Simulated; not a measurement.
# BiBa2Sb2, PBE: a self-consistent calculation at fixed positions

Program: an electronic-structure code (development build), plane waves with its own PAW datasets. The cell is a slab in vacuum. It was generated, and needn't be a real material.

## Input

Lengths are in Å, energies in eV and positions fractional. Keys for the starting density, mixing and convergence are left out.

```yaml
crystal:
  lattice:
    - [4.826184, 0.0, 0.0]
    - [-2.831442, -6.397599, 0.0]
    - [0.0, 0.0, 20.45369033]
  atoms:
    - { symbol: Bi, position: [0.248453, 0.90126, 0.49898658] }
    - { symbol: Ba, position: [0.534002, 0.5055, 0.57098] }
    - { symbol: Ba, position: [0.863333, 0.257549, 0.41557293] }
    - { symbol: Sb, position: [0.519072, 0.602233, 0.41728932] }
    - { symbol: Sb, position: [0.798201, 0.101575, 0.58442707] }
kpoints:
  mp_grid: { grid: [4, 3, 1], shift: [0.0, 0.0, 0.0] }
magnetization:
  spin_polarized: false
scf:
  occupations: { method: fermi_dirac }
  lower_state_search: "off"
hamiltonian:
  pseudopotentials: { kind: paw }
  xc: pbe
efield:
  axis: 3
  dipole_correction: true
basis:
  ecutwfc: 420
```

## Result

- Free energy: -37266.8003 eV per cell, -7453.3601 eV per atom (its zero depends on the PAW datasets)
- Energy extrapolated to zero smearing: -37266.7293 eV per cell
- Valence electrons: 65
- k-points at the start of the run: 7
- Spin: not polarised

Electrons near each atom are the smooth valence density's integral over a sphere (radii in Å: Bi 1.40, Ba 1.40, Sb 1.40). The spheres may overlap, only waves up to 11 Å⁻¹ are summed, and the values aren't ionic charges.

| Atom | Electrons |
|---|---|
| Bi 1 | 12.76 |
| Ba 2 | 7.37 |
| Ba 3 | 7.39 |
| Sb 4 | 13.14 |
| Sb 5 | 13.07 |

Long-wave Fourier components of the smooth valence density, as its integral over the cell times exp(-iG·r), in electrons:

| h k l | d, Å | Re | Im |
|---|---|---|---|
| 0 0 1 | 20.454 | -57.5 | -0.68 |
| 0 0 2 | 10.227 | 38.3 | 0.91 |
| 0 0 3 | 6.818 | -14.7 | -0.55 |
| 0 1 0 | 6.398 | 2.59 | 0.34 |
| 0 1 1 | 6.106 | 0.96 | 6.34 |
| 0 1 -1 | 6.106 | -7.54 | -9.02 |
| 0 1 2 | 5.424 | -2.07 | -8.70 |
| 0 1 -2 | 5.424 | 12.2 | 16.4 |
| 0 0 4 | 5.113 | -5.38 | -0.17 |
| 0 1 3 | 4.665 | 0.67 | 6.46 |
| 0 1 -3 | 4.665 | -15.2 | -19.9 |
| 1 -1 0 | 4.607 | 1.17 | 10.5 |
| 1 -1 1 | 4.495 | -0.91 | -9.93 |
| 1 -1 -1 | 4.495 | 0.08 | -5.47 |

This state isn't known to be the ground state.
